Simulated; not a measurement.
# H6O4Al2, r2SCAN: a self-consistent calculation at fixed positions

Program: an electronic-structure code (development build), plane waves with its own PAW datasets. The cell is a known structure type with other elements put in, at an estimated volume, with no exact symmetry. It was generated, and needn't be a real material.

## Input

Lengths are in Å, energies in eV and positions fractional. Keys for the starting density, mixing and convergence are left out.

```yaml
crystal:
  lattice:
    - [3.67048006, 4.1502831, -0.00461546]
    - [3.64864581, -4.13080104, 0.02779069]
    - [1.08967232, 0.01466375, -2.97879552]
  atoms:
    - { symbol: H, position: [0.22324, 0.992796, 0.000953] }
    - { symbol: H, position: [0.010393, 0.775818, 0.999286] }
    - { symbol: H, position: [0.770797, 0.013984, 0.011324] }
    - { symbol: H, position: [0.98621, 0.223855, 0.988667] }
    - { symbol: O, position: [0.206681, 0.794998, 0.996933] }
    - { symbol: O, position: [0.794884, 0.202987, 0.984169] }
    - { symbol: Al, position: [0.353479, 0.654001, 0.492324] }
    - { symbol: Al, position: [0.649485, 0.338283, 0.501075] }
    - { symbol: H, position: [0.24374, 0.232854, 0.377153] }
    - { symbol: H, position: [0.766063, 0.766502, 0.626097] }
    - { symbol: O, position: [0.284286, 0.289372, 0.6074] }
    - { symbol: O, position: [0.718805, 0.714705, 0.395141] }
kpoints:
  mp_grid: { grid: [4, 4, 6], shift: [0.0, 0.5, 0.0] }
magnetization:
  spin_polarized: false
scf:
  occupations: { method: fermi_dirac }
  lower_state_search: "off"
hamiltonian:
  pseudopotentials: { kind: paw }
  xc: r2scan
basis:
  ecutwfc: 500
```

## Result

- Free energy: -3444.2996 eV per cell, -287.0250 eV per atom (its zero depends on the PAW datasets)
- Energy extrapolated to zero smearing: -3444.2631 eV per cell
- Valence electrons: 36
- k-points at the start of the run: 48
- Spin: not polarised

Electrons near each atom are the smooth valence density's integral over a sphere (radii in Å: H 0.66, O 0.95, Al 1.40). The spheres may overlap, only waves up to 11 Å⁻¹ are summed, and the values aren't ionic charges.

| Atom | Electrons |
|---|---|
| H 1 | 0.81 |
| H 2 | 0.83 |
| H 3 | 0.94 |
| H 4 | 0.86 |
| O 5 | 5.95 |
| O 6 | 6.03 |
| Al 7 | 2.77 |
| Al 8 | 2.74 |
| H 9 | 1.21 |
| H 10 | 1.19 |
| O 11 | 6.00 |
| O 12 | 5.98 |

Long-wave Fourier components of the smooth valence density, as its integral over the cell times exp(-iG·r), in electrons:

| h k l | d, Å | Re | Im |
|---|---|---|---|
| 1 0 0 | 5.298 | 0.50 | 0.03 |
| 0 1 0 | 5.287 | 0.63 | -0.02 |
| 1 -1 0 | 4.140 | 2.68 | 0.09 |
| 1 1 0 | 3.441 | 1.64 | 0.24 |
| 0 0 1 | 2.982 | 2.46 | 0.53 |
| 1 0 1 | 2.959 | 9.63 | 0.06 |
| 0 1 1 | 2.940 | 10.5 | 0.02 |
| 1 1 1 | 2.768 | 12.8 | 0.33 |
| 2 0 0 | 2.649 | -15.3 | 0.25 |
| 0 2 0 | 2.643 | -15.1 | 0.02 |
| 2 -1 0 | 2.564 | -7.99 | 0.03 |
| 1 -2 0 | 2.560 | -8.66 | 0.03 |
| 1 -1 1 | 2.429 | -13.1 | -0.28 |
| 1 -1 -1 | 2.411 | -12.4 | 0.39 |

This state isn't known to be the ground state.
